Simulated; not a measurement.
# Al2Ti2Cu4, PBE: a self-consistent calculation at fixed positions

Program: an electronic-structure code (development build), plane waves with its own PAW datasets. The cell is strained, with displaced atoms. It was generated, and needn't be a real material.

## Input

Lengths are in Å, energies in eV and positions fractional. Keys for the starting density, mixing and convergence are left out.

```yaml
crystal:
  lattice:
    - [-6.054309, 3.025981, 3.025216]
    - [3.02942, -0.003113, 3.032861]
    - [3.026122, 3.023729, 0.000185]
  atoms:
    - { symbol: Al, position: [0.012594, 0.012262, 0.97275] }
    - { symbol: Al, position: [0.499959, 0.511903, 0.496762] }
    - { symbol: Ti, position: [0.25829, 0.749584, 0.764094] }
    - { symbol: Ti, position: [0.752749, 0.210047, 0.272299] }
    - { symbol: Cu, position: [0.12741, 0.392059, 0.356565] }
    - { symbol: Cu, position: [0.634098, 0.884617, 0.884591] }
    - { symbol: Cu, position: [0.373453, 0.128051, 0.144366] }
    - { symbol: Cu, position: [0.860752, 0.627143, 0.608495] }
kpoints:
  mp_grid: { grid: [3, 5, 5], shift: [0.0, 0.5, 0.0] }
magnetization:
  spin_polarized: false
scf:
  occupations: { method: fermi_dirac }
  lower_state_search: "off"
hamiltonian:
  pseudopotentials: { kind: paw }
  xc: pbe
basis:
  ecutwfc: 420
```

## Result

- Free energy: -32577.3069 eV per cell, -4072.1634 eV per atom (its zero depends on the PAW datasets)
- Energy extrapolated to zero smearing: -32577.2476 eV per cell
- Valence electrons: 106
- k-points at the start of the run: 38
- Spin: not polarised

Electrons near each atom are the smooth valence density's integral over a sphere (radii in Å: Al 1.40, Ti 1.40, Cu 1.40). The spheres may overlap, only waves up to 11 Å⁻¹ are summed, and the values aren't ionic charges.

| Atom | Electrons |
|---|---|
| Al 1 | 2.31 |
| Al 2 | 2.37 |
| Ti 3 | 11.00 |
| Ti 4 | 11.03 |
| Cu 5 | 18.79 |
| Cu 6 | 18.77 |
| Cu 7 | 18.80 |
| Cu 8 | 18.76 |

Long-wave Fourier components of the smooth valence density, as the integral over the cell of the density times exp(-iG·r), in electrons:

| h k l | d, Å | Re | Im |
|---|---|---|---|
| 1 0 0 | 6.989 | -0.89 | 1.31 |
| 0 1 0 | 3.657 | 1.55 | 0.77 |
| 1 -1 -1 | 3.651 | -0.83 | 2.59 |
| 0 0 1 | 3.649 | -0.97 | -4.19 |
| 1 -1 0 | 3.500 | -13.6 | 2.74 |
| 0 1 1 | 3.495 | -13.5 | -0.06 |
| 1 0 -1 | 3.495 | -10.7 | -1.58 |
| 2 0 0 | 3.494 | -19.8 | 0.84 |
| 1 1 0 | 3.031 | -42.8 | 3.76 |
| 2 -1 -1 | 3.027 | -42.6 | -4.51 |
| 1 0 1 | 3.025 | -42.4 | -3.08 |
| 2 -1 0 | 2.780 | -1.18 | 3.16 |
| 2 0 -1 | 2.778 | 1.05 | -1.81 |
| 1 1 1 | 2.777 | 3.06 | 5.01 |

This state isn't known to be the ground state.
